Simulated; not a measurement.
# Nd2Fe2Si4, PBE +U: a self-consistent calculation at fixed positions

Program: an electronic-structure code (development build), plane waves with its own PAW datasets. The cell matches entry 1008442 of the Crystallography Open Database, at 1.045 times its volume per atom.

## Input

Lengths are in Å, energies in eV and positions fractional. Keys for the starting density, mixing and convergence are left out.

```yaml
crystal:
  lattice:
    - [2.07126353, 8.61588798, 0.0]
    - [2.07126353, -8.61588798, 0.0]
    - [0.0, 0.0, -4.06337049]
  atoms:
    - { symbol: Nd, position: [0.1028, 0.8972, 0.75], spin: 3.0 }
    - { symbol: Nd, position: [0.8972, 0.1028, 0.25], spin: 3.0 }
    - { symbol: Fe, position: [0.7527, 0.2473, 0.75], spin: 4.0 }
    - { symbol: Fe, position: [0.2473, 0.7527, 0.25], spin: 4.0 }
    - { symbol: Si, position: [0.4614, 0.5386, 0.75] }
    - { symbol: Si, position: [0.5386, 0.4614, 0.25] }
    - { symbol: Si, position: [0.3232, 0.6768, 0.75] }
    - { symbol: Si, position: [0.6768, 0.3232, 0.25] }
kpoints:
  mp_grid: { grid: [5, 5, 5], shift: [0.5, 0.5, 0.5] }
magnetization:
  spin_polarized: true
scf:
  occupations: { method: fermi_dirac, width: 0.0976 }
hamiltonian:
  pseudopotentials: { kind: paw }
  xc: pbe
  hubbard:
    projectors: all-electron-ortho-atomic
    sites:
      - { species: Fe, l: d, u_eff: 5.68 }
      - { species: Nd, l: f, u_eff: 4.7 }
basis:
  ecutwfc: 420
```

## Result

- Free energy: -26163.5369 eV per cell, -3270.4421 eV per atom (its zero depends on the PAW datasets)
- Energy extrapolated to zero smearing: -26163.5075 eV per cell
- Valence electrons: 76
- k-points at the start of the run: 63 (the crystal's symmetry wasn't imposed)
- Spin: collinear
- Total spin moment of the cell: about 0.0 μB

Electrons near each atom are the smooth valence density's integral over a sphere (radii in Å: Nd 1.40, Fe 1.40, Si 1.40). The spheres may overlap, only waves up to 11 Å⁻¹ are summed, and the values aren't ionic charges. The spin moments are the program's own, from other spheres that don't overlap.

| Atom | Electrons | Spin moment, μB |
|---|---|---|
| Nd 1 | 11.53 | 3.04 |
| Nd 2 | 11.53 | -3.04 |
| Fe 3 | 15.74 | 2.66 |
| Fe 4 | 15.74 | -2.66 |
| Si 5 | 3.52 | 0.01 |
| Si 6 | 3.52 | -0.01 |
| Si 7 | 3.69 | -0.01 |
| Si 8 | 3.69 | 0.01 |

Long-wave Fourier components of the smooth valence density, as its integral over the cell times exp(-iG·r), in electrons:

| h k l | d, Å | Re | Im |
|---|---|---|---|
| 1 -1 0 | 8.616 | -21.7 | 0.00 |
| 2 -2 0 | 4.308 | 12.3 | 0.00 |
| 0 1 0 | 4.028 | 8.96 | 0.00 |
| 1 0 0 | 4.028 | 8.96 | 0.00 |
| 1 -1 1 | 3.675 | 10.3 | 0.00 |
| 1 -1 -1 | 3.675 | -10.3 | 0.00 |
| 1 -2 0 | 3.360 | -5.84 | 0.00 |
| 2 -1 0 | 3.360 | -5.84 | 0.00 |
| 2 -2 1 | 2.956 | 8.63 | 0.00 |
| 2 -2 -1 | 2.956 | -8.63 | 0.00 |
| 3 -3 0 | 2.872 | -29.2 | 0.00 |
| 0 1 1 | 2.861 | 12.8 | 0.00 |
| 0 1 -1 | 2.861 | -12.8 | 0.00 |
| 1 0 1 | 2.861 | -12.8 | 0.00 |

This state isn't known to be the ground state. An open f shell has many self-consistent states, and a run often ends in a higher one.
